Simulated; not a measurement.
# Sb2Ba4O12Nd2, a composed functional: a self-consistent calculation at fixed positions

Program: an electronic-structure code (development build), plane waves with its own PAW datasets. The cell is strained, with displaced atoms. It was generated, and needn't be a real material.

## Input

Lengths are in Å, energies in eV and positions fractional. Keys for the starting density, mixing and convergence are left out.

```yaml
crystal:
  lattice:
    - [-4.114227, -0.019583, 4.04417]
    - [4.326104, 0.076792, 4.256047]
    - [0.096374, 8.744563, 0.057209]
  atoms:
    - { symbol: Sb, position: [0.997263, 0.99368, 0.991218], spin: 0.0 }
    - { symbol: Sb, position: [0.508104, 0.508238, 0.499258], spin: 0.0 }
    - { symbol: Ba, position: [0.001859, 0.498701, 0.249938], spin: 0.0 }
    - { symbol: Ba, position: [0.528682, 0.017515, 0.759581], spin: 0.0 }
    - { symbol: Ba, position: [0.972325, 0.526983, 0.755394], spin: 0.0 }
    - { symbol: Ba, position: [0.483271, 0.003411, 0.246514], spin: 0.0 }
    - { symbol: O, position: [0.25348, 0.730804, 0.495562], spin: 0.0 }
    - { symbol: O, position: [0.77229, 0.236698, 0.007596], spin: 0.0 }
    - { symbol: O, position: [0.005545, 0.98873, 0.237739], spin: 0.0 }
    - { symbol: O, position: [0.489169, 0.485891, 0.737893], spin: 0.0 }
    - { symbol: O, position: [0.226435, 0.779762, 0.988535], spin: 0.0 }
    - { symbol: O, position: [0.729235, 0.286664, 0.502841], spin: 0.0 }
    - { symbol: O, position: [0.005372, 0.006724, 0.758173], spin: 0.0 }
    - { symbol: O, position: [0.478565, 0.500557, 0.252596], spin: 0.0 }
    - { symbol: O, position: [0.226793, 0.235929, 0.007653], spin: 0.0 }
    - { symbol: O, position: [0.742106, 0.729681, 0.512153], spin: 0.0 }
    - { symbol: O, position: [0.256552, 0.269647, 0.504544], spin: 0.0 }
    - { symbol: O, position: [0.765654, 0.764782, 0.99439], spin: 0.0 }
    - { symbol: Nd, position: [0.999505, 0.987419, 0.496902], spin: 3.0 }
    - { symbol: Nd, position: [0.51653, 0.487295, 0.001227], spin: 3.0 }
kpoints:
  mp_grid: { grid: [3, 3, 2], shift: [0.0, 0.0, 0.5] }
magnetization:
  spin_polarized: true
scf:
  occupations: { method: gaussian, width: 0.0111 }
hamiltonian:
  pseudopotentials: { kind: paw }
  xc: { exchange: b88, correlation: lda }
basis:
  ecutwfc: 420
```

## Result

- Free energy: -59065.4685 eV per cell, -2953.2734 eV per atom (its zero depends on the PAW datasets)
- Energy extrapolated to zero smearing: -59065.4685 eV per cell
- Valence electrons: 170
- k-points at the start of the run: 9
- Spin: collinear
- Total spin moment of the cell: about 6.0 μB

Electrons near each atom are the smooth valence density's integral over a sphere (radii in Å: Sb 1.40, Ba 1.40, O 0.95, Nd 1.40). The spheres may overlap, only waves up to 11 Å⁻¹ are summed, and the values aren't ionic charges. The spin moments are the program's own, from other spheres that don't overlap.

| Atom | Electrons | Spin moment, μB |
|---|---|---|
| Sb 1 | 14.11 | 0.00 |
| Sb 2 | 13.98 | 0.00 |
| Ba 3 | 7.38 | 0.00 |
| Ba 4 | 7.39 | 0.00 |
| Ba 5 | 7.40 | 0.00 |
| Ba 6 | 7.38 | 0.00 |
| O 7 | 5.77 | -0.01 |
| O 8 | 5.81 | -0.01 |
| O 9 | 5.72 | -0.01 |
| O 10 | 5.73 | -0.01 |
| O 11 | 5.81 | 0.00 |
| O 12 | 5.81 | 0.00 |
| O 13 | 5.75 | 0.00 |
| O 14 | 5.72 | -0.01 |
| O 15 | 5.78 | -0.01 |
| O 16 | 5.85 | -0.01 |
| O 17 | 5.74 | -0.01 |
| O 18 | 5.84 | 0.00 |
| Nd 19 | 11.91 | 2.80 |
| Nd 20 | 11.91 | 2.80 |

Long-wave Fourier components of the smooth valence density, as its integral over the cell times exp(-iG·r), in electrons:

| h k l | d, Å | Re | Im |
|---|---|---|---|
| 0 0 1 | 8.742 | 1.16 | 0.97 |
| 0 1 0 | 6.066 | -0.82 | 0.98 |
| 1 0 0 | 5.768 | 1.87 | 1.99 |
| 0 1 1 | 5.043 | 9.84 | -1.19 |
| 0 1 -1 | 4.927 | 11.0 | -2.40 |
| 1 0 -1 | 4.829 | 11.9 | 0.35 |
| 1 0 1 | 4.801 | 4.62 | 1.28 |
| 0 0 2 | 4.371 | 39.5 | 0.54 |
| 1 -1 0 | 4.215 | 40.3 | -5.99 |
| 1 1 0 | 4.146 | 39.6 | 1.66 |
| 1 -1 -1 | 3.830 | -1.71 | -1.51 |
| 1 -1 1 | 3.765 | 0.84 | 0.59 |
| 1 1 1 | 3.764 | -1.57 | 0.10 |
| 1 1 -1 | 3.728 | 1.14 | 0.05 |

This state isn't known to be the ground state. An open f shell has many self-consistent states, and a run often ends in a higher one.
